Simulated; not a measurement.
# Y2V2O7F, a composed functional: a self-consistent calculation at fixed positions

Program: an electronic-structure code (development build), plane waves with its own PAW datasets. The cell is a crystal's, with a point defect. It was generated, and needn't be a real material.

## Input

Lengths are in Å, energies in eV and positions fractional. Keys for the starting density, mixing and convergence are left out.

```yaml
crystal:
  lattice:
    - [-3.583463, 3.65641, 3.17633]
    - [3.619941, -3.625964, 3.183159]
    - [3.613722, 3.656223, -3.141861]
  atoms:
    - { symbol: "Y", position: [0.89275, 0.135753, 0.767714] }
    - { symbol: "Y", position: [0.135746, 0.876848, 0.249177] }
    - { symbol: V, position: [0.611516, 0.373808, 0.233662] }
    - { symbol: V, position: [0.366767, 0.620417, 0.750299] }
    - { symbol: O, position: [0.635581, 0.216439, 0.448768] }
    - { symbol: O, position: [0.204567, 0.268621, 0.573231] }
    - { symbol: O, position: [0.261726, 0.190474, 0.064903] }
    - { symbol: F, position: [0.191021, 0.640453, 0.927562] }
    - { symbol: O, position: [0.35742, 0.788687, 0.553142] }
    - { symbol: O, position: [0.794976, 0.368311, 0.069309] }
    - { symbol: O, position: [0.74017, 0.806589, 0.939165] }
    - { symbol: O, position: [0.794471, 0.738912, 0.435531] }
kpoints:
  mp_grid: { grid: [4, 4, 4], shift: [0.0, 0.0, 0.0] }
magnetization:
  spin_polarized: false
scf:
  occupations: { method: fermi_dirac }
  lower_state_search: "off"
hamiltonian:
  pseudopotentials: { kind: paw }
  xc:
    exchange: { pbe: { weight: 1.0, kappa: 1.253, mu: 0.2703 } }
    correlation: lda
total_charge: -1
basis:
  ecutwfc: 420
```

## Result

- Free energy: -18670.7635 eV per cell, -1555.8970 eV per atom (its zero depends on the PAW datasets)
- Energy extrapolated to zero smearing: -18670.5867 eV per cell
- Valence electrons: 98
- k-points at the start of the run: 36
- Spin: not polarised

Electrons near each atom are the smooth valence density's integral over a sphere (radii in Å: Y 1.40, V 1.40, O 0.95, F 0.96). The spheres may overlap, only waves up to 11 Å⁻¹ are summed, and the values aren't ionic charges.

| Atom | Electrons |
|---|---|
| Y 1 | 8.86 |
| Y 2 | 8.87 |
| V 3 | 14.61 |
| V 4 | 14.47 |
| O 5 | 5.75 |
| O 6 | 5.82 |
| O 7 | 5.87 |
| F 8 | 6.90 |
| O 9 | 5.78 |
| O 10 | 5.86 |
| O 11 | 5.76 |
| O 12 | 5.76 |

Long-wave Fourier components of the smooth valence density, as its integral over the cell times exp(-iG·r), in electrons:

| h k l | d, Å | Re | Im |
|---|---|---|---|
| 0 0 1 | 5.164 | 2.35 | 0.72 |
| 1 -1 0 | 5.121 | -0.01 | -0.69 |
| 1 0 0 | 4.821 | -4.84 | -2.69 |
| 0 1 0 | 4.803 | -6.70 | 0.23 |
| 0 1 -1 | 4.776 | 5.22 | 0.53 |
| 1 0 -1 | 4.749 | -5.12 | -1.54 |
| 1 -1 1 | 3.656 | -38.0 | -1.41 |
| 1 -1 -1 | 3.617 | 36.7 | 0.22 |
| 1 1 -1 | 3.179 | 1.97 | 0.35 |
| 1 0 1 | 2.927 | 16.1 | 2.09 |
| 0 1 1 | 2.913 | -13.7 | -1.21 |
| 2 -1 0 | 2.899 | 13.8 | 3.99 |
| 0 1 -2 | 2.895 | 17.3 | -0.25 |
| 1 -2 1 | 2.892 | 14.8 | 2.35 |

This state isn't known to be the ground state.
